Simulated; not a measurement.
# GdPbAu, PBE: a self-consistent calculation at fixed positions

Program: an electronic-structure code (development build), plane waves with its own PAW datasets. The cell is strained, with displaced atoms. It was generated, and needn't be a real material.

## Input

Lengths are in Å, energies in eV and positions fractional. Keys for the starting density, mixing and convergence are left out.

```yaml
crystal:
  lattice:
    - [0.072422, 3.394172, 3.347337]
    - [3.458064, 0.013577, 3.406183]
    - [3.433628, 3.428581, 0.038014]
  atoms:
    - { symbol: Gd, position: [0.510931, 0.504317, 0.488044] }
    - { symbol: Pb, position: [0.982147, 0.046913, 0.999452] }
    - { symbol: Au, position: [0.292419, 0.239138, 0.233212] }
kpoints:
  mp_grid: { grid: [5, 5, 5], shift: [0.5, 0.0, 0.0] }
magnetization:
  spin_polarized: false
scf:
  occupations: { method: fermi_dirac }
  lower_state_search: "off"
hamiltonian:
  pseudopotentials: { kind: paw }
  xc: pbe
basis:
  ecutwfc: 420
```

## Result

- Free energy: -34382.5504 eV per cell, -11460.8501 eV per atom (its zero depends on the PAW datasets)
- Energy extrapolated to zero smearing: -34382.1149 eV per cell
- Valence electrons: 51
- k-points at the start of the run: 63
- Spin: not polarised

Electrons near each atom are the smooth valence density's integral over a sphere (radii in Å: Gd 1.40, Pb 1.40, Au 1.40). The spheres may overlap, only waves up to 11 Å⁻¹ are summed, and the values aren't ionic charges.

| Atom | Electrons |
|---|---|
| Gd 1 | 15.89 |
| Pb 2 | 12.18 |
| Au 3 | 18.03 |

Long-wave Fourier components of the smooth valence density, as its integral over the cell times exp(-iG·r), in electrons:

| h k l | d, Å | Re | Im |
|---|---|---|---|
| 1 1 1 | 3.962 | -2.08 | 12.8 |
| 0 1 0 | 3.942 | -2.70 | -16.6 |
| 0 0 1 | 3.903 | -1.72 | -15.0 |
| 1 0 0 | 3.851 | -6.98 | -11.6 |
| 0 1 1 | 3.408 | 6.95 | -4.10 |
| 1 0 1 | 3.404 | 7.22 | 3.11 |
| 1 1 0 | 3.357 | 7.07 | -0.09 |
| 1 2 1 | 2.427 | 23.0 | -3.25 |
| 1 1 2 | 2.426 | 23.5 | -0.41 |
| 0 1 -1 | 2.398 | 23.0 | -2.86 |
| 1 -1 0 | 2.392 | 22.2 | -1.14 |
| 2 1 1 | 2.382 | 22.4 | -4.33 |
| 1 0 -1 | 2.358 | 22.0 | -3.87 |
| 1 2 2 | 2.076 | -2.37 | -9.58 |

This state isn't known to be the ground state.
